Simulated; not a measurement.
# Yb2Si4Pd4Ga2S2Ge2Ca2, PBE: a self-consistent calculation at fixed positions

Program: an electronic-structure code (development build), plane waves with its own PAW datasets. The cell is a stack of two films. It was generated, and needn't be a real material.

## Input

Lengths are in Å, energies in eV and positions fractional. Keys for the starting density, mixing and convergence are left out.

```yaml
crystal:
  lattice:
    - [4.077353, 0.033196, -0.066944]
    - [1.983335, -7.203842, -0.021678]
    - [-0.181749, -0.019207, 11.793923]
  atoms:
    - { symbol: Yb, position: [0.621246, 0.994559, 0.116482] }
    - { symbol: Yb, position: [0.817348, 0.564739, 0.359517] }
    - { symbol: Si, position: [0.999157, 0.276355, 0.080732] }
    - { symbol: Si, position: [0.180816, 0.87954, 0.329953] }
    - { symbol: Si, position: [0.240213, 0.672741, 0.149986] }
    - { symbol: Si, position: [0.48556, 0.266822, 0.38854] }
    - { symbol: Pd, position: [0.779091, 0.604013, 0.060456] }
    - { symbol: Pd, position: [0.983574, 0.204016, 0.30087] }
    - { symbol: Pd, position: [0.405786, 0.383, 0.17973] }
    - { symbol: Pd, position: [0.622576, 0.976262, 0.415285] }
    - { symbol: Ga, position: [0.883102, 0.19203, 0.654024] }
    - { symbol: Ga, position: [0.196058, 0.549853, 0.897516] }
    - { symbol: S, position: [0.767219, 0.430088, 0.581519] }
    - { symbol: S, position: [0.111789, 0.781665, 0.810237] }
    - { symbol: Ge, position: [0.493725, 0.975311, 0.624801] }
    - { symbol: Ge, position: [0.822206, 0.34068, 0.854585] }
    - { symbol: Ca, position: [0.228089, 0.593299, 0.631941] }
    - { symbol: Ca, position: [0.515529, 0.947137, 0.87671] }
kpoints:
  mp_grid: { grid: [5, 3, 2], shift: [0.5, 0.5, 0.5] }
magnetization:
  spin_polarized: false
scf:
  occupations: { method: fermi_dirac }
  lower_state_search: "off"
hamiltonian:
  pseudopotentials: { kind: paw }
  xc: pbe
basis:
  ecutwfc: 420
```

## Result

- Free energy: -79623.1525 eV per cell, -4423.5085 eV per atom (its zero depends on the PAW datasets)
- Energy extrapolated to zero smearing: -79622.9603 eV per cell
- Valence electrons: 222
- k-points at the start of the run: 15
- Spin: not polarised

Electrons near each atom are the smooth valence density's integral over a sphere (radii in Å: Yb 1.40, Si 1.40, Pd 1.40, Ga 1.40, S 1.32, Ge 1.40, Ca 1.40). The spheres may overlap, only waves up to 11 Å⁻¹ are summed, and the values aren't ionic charges.

| Atom | Electrons |
|---|---|
| Yb 1 | 22.13 |
| Yb 2 | 22.10 |
| Si 3 | 3.54 |
| Si 4 | 3.58 |
| Si 5 | 3.96 |
| Si 6 | 3.98 |
| Pd 7 | 17.65 |
| Pd 8 | 17.73 |
| Pd 9 | 17.77 |
| Pd 10 | 17.72 |
| Ga 11 | 12.61 |
| Ga 12 | 12.56 |
| S 13 | 5.88 |
| S 14 | 5.83 |
| Ge 15 | 12.90 |
| Ge 16 | 12.89 |
| Ca 17 | 8.80 |
| Ca 18 | 8.68 |

Long-wave Fourier components of the smooth valence density, as its integral over the cell times exp(-iG·r), in electrons:

| h k l | d, Å | Re | Im |
|---|---|---|---|
| 0 0 1 | 11.789 | 5.58 | -31.5 |
| 0 1 0 | 7.220 | -6.59 | -12.1 |
| 0 1 1 | 6.165 | -22.2 | 9.34 |
| 0 1 -1 | 6.149 | -8.48 | 3.42 |
| 0 0 2 | 5.895 | -11.6 | -0.98 |
| 0 1 2 | 4.572 | -2.74 | 5.82 |
| 0 1 -2 | 4.560 | 7.53 | 40.9 |
| 1 0 0 | 3.938 | -7.76 | 45.1 |
| 0 0 3 | 3.930 | 11.9 | -7.86 |
| 1 1 0 | 3.906 | -33.2 | -3.14 |
| 1 0 -1 | 3.771 | -26.4 | -12.2 |
| 1 1 -1 | 3.741 | -5.16 | -9.01 |
| 1 0 1 | 3.701 | 14.1 | 1.98 |
| 1 1 1 | 3.675 | -0.17 | 37.9 |

This state isn't known to be the ground state.
